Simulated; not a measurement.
# Be2O2, PBE: a self-consistent calculation at fixed positions

Program: an electronic-structure code (development build), plane waves with its own PAW datasets. The cell matches entry 9008861 of the Crystallography Open Database, at 1.043 times its volume per atom.

## Input

Lengths are in Å, energies in eV and positions fractional. Keys for the starting density, mixing and convergence are left out.

```yaml
crystal:
  lattice:
    - [2.736153, 0.0, 0.0]
    - [-1.368077, 2.369582, 0.0]
    - [0.0, 0.0, 4.441939]
  atoms:
    - { symbol: Be, position: [0.66667, 0.33333, 0.0] }
    - { symbol: Be, position: [0.33334, 0.66667, 0.5] }
    - { symbol: O, position: [0.66667, 0.33333, 0.378] }
    - { symbol: O, position: [0.33334, 0.66667, 0.878] }
kpoints:
  mp_grid: { grid: [7, 7, 4], shift: [0.0, 0.0, 0.0] }
magnetization:
  spin_polarized: false
scf:
  occupations: { method: fermi_dirac, width: 0.0176 }
  lower_state_search: "off"
hamiltonian:
  pseudopotentials: { kind: paw }
  xc: pbe
basis:
  ecutwfc: 420
```

## Result

- Free energy: -1326.3958 eV per cell, -331.5989 eV per atom (its zero depends on the PAW datasets)
- Energy extrapolated to zero smearing: -1326.3958 eV per cell
- Valence electrons: 16
- k-points at the start of the run: 24
- Spin: not polarised

Electrons near each atom are the smooth valence density's integral over a sphere (radii in Å: Be 1.31, O 0.95). The spheres may overlap, only waves up to 11 Å⁻¹ are summed, and the values aren't ionic charges.

| Atom | Electrons |
|---|---|
| Be 1 | 4.11 |
| Be 2 | 4.11 |
| O 3 | 5.90 |
| O 4 | 5.90 |

Long-wave Fourier components of the smooth valence density, as its integral over the cell times exp(-iG·r), in electrons:

| h k l | d, Å | Re | Im |
|---|---|---|---|
| 1 0 0 | 2.370 | -4.04 | 0.00 |
| 0 1 0 | 2.370 | -4.04 | 0.00 |
| 1 -1 0 | 2.370 | -4.04 | 0.00 |
| 0 0 2 | 2.221 | 0.64 | 7.06 |
| 1 0 1 | 2.091 | 3.94 | -3.85 |
| 1 0 -1 | 2.091 | -3.94 | -3.85 |
| 0 1 1 | 2.091 | -3.94 | 3.85 |
| 0 1 -1 | 2.091 | 3.94 | 3.85 |
| 1 -1 1 | 2.091 | -3.94 | 3.85 |
| 1 -1 -1 | 2.091 | 3.94 | 3.85 |
| 1 0 2 | 1.621 | -0.09 | -2.13 |
| 1 0 -2 | 1.621 | -0.09 | 2.13 |
| 0 1 2 | 1.621 | -0.09 | -2.13 |
| 0 1 -2 | 1.621 | -0.09 | 2.13 |

This state isn't known to be the ground state.
